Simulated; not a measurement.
# IrLa2In8, LDA: a self-consistent calculation at fixed positions

Program: an electronic-structure code (development build), plane waves with its own PAW datasets. The cell is a slab in vacuum. It was generated, and needn't be a real material.

## Input

Lengths are in Å, energies in eV and positions fractional. Keys for the starting density, mixing and convergence are left out.

```yaml
crystal:
  lattice:
    - [4.780138, 0.0, 0.0]
    - [-0.134714, 12.358896, 0.0]
    - [0.0, 0.0, 15.450722]
  atoms:
    - { symbol: Ir, position: [0.987842, 0.498567, 0.214387] }
    - { symbol: La, position: [0.006301, 0.805856, 0.226232] }
    - { symbol: La, position: [0.004978, 0.200511, 0.235427] }
    - { symbol: In, position: [0.985262, 0.000211, 0.074452] }
    - { symbol: In, position: [0.55496, 0.997786, 0.220703] }
    - { symbol: In, position: [0.472776, 0.63595, 0.23186] }
    - { symbol: In, position: [0.985381, 0.603312, 0.066975] }
    - { symbol: In, position: [0.523292, 0.386327, 0.2303] }
    - { symbol: In, position: [0.989581, 0.40357, 0.063704] }
    - { symbol: In, position: [0.517331, 0.80211, 0.076327] }
    - { symbol: In, position: [0.482144, 0.194265, 0.062573] }
kpoints:
  mp_grid: { grid: [4, 2, 1], shift: [0.5, 0.0, 0.0] }
magnetization:
  spin_polarized: false
scf:
  occupations: { method: fermi_dirac }
  lower_state_search: "off"
hamiltonian:
  pseudopotentials: { kind: paw }
  xc: lda
basis:
  ecutwfc: 420
```

## Result

- Free energy: -67468.9289 eV per cell, -6133.5390 eV per atom (its zero depends on the PAW datasets)
- Energy extrapolated to zero smearing: -67468.7718 eV per cell
- Valence electrons: 143
- k-points at the start of the run: 4
- Spin: not polarised

Electrons near each atom are the smooth valence density's integral over a sphere (radii in Å: Ir 1.40, La 1.40, In 1.40). The spheres may overlap, only waves up to 11 Å⁻¹ are summed, and the values aren't ionic charges.

| Atom | Electrons |
|---|---|
| Ir 1 | 15.92 |
| La 2 | 8.21 |
| La 3 | 8.14 |
| In 4 | 11.37 |
| In 5 | 11.48 |
| In 6 | 11.50 |
| In 7 | 11.57 |
| In 8 | 11.54 |
| In 9 | 11.57 |
| In 10 | 11.38 |
| In 11 | 11.32 |

Long-wave Fourier components of the smooth valence density, as its integral over the cell times exp(-iG·r), in electrons:

| h k l | d, Å | Re | Im |
|---|---|---|---|
| 0 0 1 | 15.451 | 69.2 | -101 |
| 0 1 0 | 12.359 | -14.5 | 1.67 |
| 0 1 1 | 9.651 | -0.10 | 14.1 |
| 0 1 -1 | 9.651 | -4.71 | -13.0 |
| 0 0 2 | 7.725 | -27.8 | -65.8 |
| 0 1 2 | 6.551 | 15.0 | 1.17 |
| 0 1 -2 | 6.551 | 9.61 | -5.43 |
| 0 2 0 | 6.179 | 14.0 | 0.41 |
| 0 2 1 | 5.738 | 5.25 | -13.5 |
| 0 2 -1 | 5.738 | 3.07 | 13.0 |
| 0 0 3 | 5.150 | -13.2 | 3.50 |
| 0 2 2 | 4.826 | -10.1 | -9.23 |
| 0 2 -2 | 4.826 | -12.0 | 5.68 |
| 1 0 0 | 4.780 | 7.85 | 6.31 |

This state isn't known to be the ground state.
